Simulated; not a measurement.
# O8Be6Sr2, PBE: a self-consistent calculation at fixed positions

Program: an electronic-structure code (development build), plane waves with its own PAW datasets. The cell is strained, with displaced atoms. It was generated, and needn't be a real material.

## Input

Lengths are in Å, energies in eV and positions fractional. Keys for the starting density, mixing and convergence are left out.

```yaml
crystal:
  lattice:
    - [4.591413, -0.007663, -0.003226]
    - [-2.302343, 4.003781, -0.05929]
    - [-0.006269, -0.136638, 9.148041]
  atoms:
    - { symbol: O, position: [0.675835, 0.327817, 0.241593] }
    - { symbol: O, position: [0.335747, 0.645676, 0.759334] }
    - { symbol: Be, position: [0.976059, 0.97882, 0.986985] }
    - { symbol: Be, position: [0.024884, 0.017324, 0.499836] }
    - { symbol: O, position: [0.676896, 0.98512, 0.993828] }
    - { symbol: O, position: [0.355444, 0.336479, 0.503427] }
    - { symbol: O, position: [0.990434, 0.652543, 0.010679] }
    - { symbol: O, position: [0.650739, 0.002312, 0.485135] }
    - { symbol: O, position: [0.347929, 0.335346, 0.002433] }
    - { symbol: O, position: [0.971073, 0.63812, 0.501189] }
    - { symbol: Sr, position: [0.30412, 0.663954, 0.255146] }
    - { symbol: Sr, position: [0.633096, 0.318539, 0.760687] }
    - { symbol: Be, position: [0.342391, 0.658481, 0.563482] }
    - { symbol: Be, position: [0.322263, 0.663182, 0.936982] }
    - { symbol: Be, position: [0.692348, 0.346881, 0.065569] }
    - { symbol: Be, position: [0.659208, 0.293342, 0.448147] }
kpoints:
  mp_grid: { grid: [5, 5, 2], shift: [0.0, 0.0, 0.0] }
magnetization:
  spin_polarized: false
scf:
  occupations: { method: fermi_dirac }
  lower_state_search: "off"
hamiltonian:
  pseudopotentials: { kind: paw }
  xc: pbe
basis:
  ecutwfc: 420
```

## Result

- Free energy: -12206.2945 eV per cell, -762.8934 eV per atom (its zero depends on the PAW datasets)
- Energy extrapolated to zero smearing: -12206.2945 eV per cell
- Valence electrons: 80
- k-points at the start of the run: 26
- Spin: not polarised

Electrons near each atom are the smooth valence density's integral over a sphere (radii in Å: O 0.95, Be 1.31, Sr 1.40). The spheres may overlap, only waves up to 11 Å⁻¹ are summed, and the values aren't ionic charges.

| Atom | Electrons |
|---|---|
| O 1 | 5.72 |
| O 2 | 5.73 |
| Be 3 | 5.01 |
| Be 4 | 4.07 |
| O 5 | 5.93 |
| O 6 | 5.94 |
| O 7 | 5.94 |
| O 8 | 5.94 |
| O 9 | 5.83 |
| O 10 | 5.84 |
| Sr 11 | 8.08 |
| Sr 12 | 8.08 |
| Be 13 | 3.78 |
| Be 14 | 4.40 |
| Be 15 | 4.88 |
| Be 16 | 5.61 |

Long-wave Fourier components of the smooth valence density, as the integral over the cell of the density times exp(-iG·r), in electrons:

| h k l | d, Å | Re | Im |
|---|---|---|---|
| 0 0 1 | 9.145 | 1.01 | -0.49 |
| 0 0 2 | 4.572 | 13.4 | 1.66 |
| 0 1 0 | 3.999 | -12.9 | -1.21 |
| 1 -1 0 | 3.988 | -11.6 | -1.13 |
| 1 0 0 | 3.976 | -12.6 | 0.87 |
| 0 1 -1 | 3.705 | -0.94 | 0.90 |
| 1 -1 1 | 3.674 | 0.55 | 3.54 |
| 1 0 -1 | 3.668 | 0.11 | 2.75 |
| 1 -1 -1 | 3.637 | 1.19 | -2.44 |
| 1 0 1 | 3.625 | 1.35 | -2.00 |
| 0 1 1 | 3.624 | 0.60 | 0.29 |
| 0 1 -2 | 3.056 | 8.97 | -1.22 |
| 0 0 3 | 3.048 | -2.09 | -1.17 |
| 1 -1 2 | 3.026 | 7.31 | -1.67 |

This state isn't known to be the ground state.
